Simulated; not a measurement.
# Cr2F4, r2SCAN: a self-consistent calculation at fixed positions

Program: an electronic-structure code (development build), plane waves with its own PAW datasets. The cell is a known structure type with other elements put in, at an estimated volume. It was generated, and needn't be a real material.

## Input

Lengths are in Å, energies in eV and positions fractional. Keys for the starting density, mixing and convergence are left out.

```yaml
crystal:
  lattice:
    - [4.87022266, 0.0, 0.0]
    - [0.0, 4.87022266, 0.0]
    - [0.0, 0.0, 3.20144903]
  atoms:
    - { symbol: Cr, position: [0.0, 0.0, 0.0], spin: 4.0 }
    - { symbol: Cr, position: [0.5, 0.5, 0.5], spin: 4.0 }
    - { symbol: F, position: [0.304, 0.304, 0.0] }
    - { symbol: F, position: [0.696, 0.696, 0.0] }
    - { symbol: F, position: [0.804, 0.196, 0.5] }
    - { symbol: F, position: [0.196, 0.804, 0.5] }
kpoints:
  mp_grid: { grid: [4, 4, 6], shift: [0.0, 0.0, 0.0] }
magnetization:
  spin_polarized: true
scf:
  occupations: { method: fermi_dirac, width: 0.0326 }
hamiltonian:
  pseudopotentials: { kind: paw }
  xc: r2scan
basis:
  ecutwfc: 500
```

## Result

- Free energy: -10008.4799 eV per cell, -1668.0800 eV per atom (its zero depends on the PAW datasets)
- Energy extrapolated to zero smearing: -10008.4756 eV per cell
- Valence electrons: 56
- k-points at the start of the run: 24
- Spin: collinear
- Total spin moment of the cell: about 8.0 μB

Electrons near each atom are the smooth valence density's integral over a sphere (radii in Å: Cr 1.40, F 0.96). The spheres may overlap, only waves up to 11 Å⁻¹ are summed, and the values aren't ionic charges. The spin moments are the program's own, from other spheres that don't overlap.

| Atom | Electrons | Spin moment, μB |
|---|---|---|
| Cr 1 | 13.23 | 3.29 |
| Cr 2 | 13.23 | 3.29 |
| F 3 | 6.76 | 0.03 |
| F 4 | 6.76 | 0.03 |
| F 5 | 6.76 | 0.03 |
| F 6 | 6.76 | 0.03 |

Long-wave Fourier components of the smooth valence density, as the integral over the cell of the density times exp(-iG·r), in electrons:

| h k l | d, Å | Re | Im |
|---|---|---|---|
| 1 1 0 | 3.444 | 22.7 | 0.00 |
| 1 -1 0 | 3.444 | 22.7 | 0.00 |
| 0 1 1 | 2.675 | 10.6 | 0.00 |
| 0 1 -1 | 2.675 | 10.6 | 0.00 |
| 1 0 1 | 2.675 | 10.6 | 0.00 |
| 1 0 -1 | 2.675 | 10.6 | 0.00 |
| 0 2 0 | 2.435 | 1.34 | 0.00 |
| 2 0 0 | 2.435 | 1.34 | 0.00 |
| 1 1 1 | 2.345 | -16.6 | 0.00 |
| 1 1 -1 | 2.345 | -16.6 | 0.00 |
| 1 -1 1 | 2.345 | 16.6 | 0.00 |
| 1 -1 -1 | 2.345 | 16.6 | 0.00 |
| 1 2 0 | 2.178 | 10.4 | 0.00 |
| 1 -2 0 | 2.178 | -10.4 | 0.00 |

This state isn't known to be the ground state.
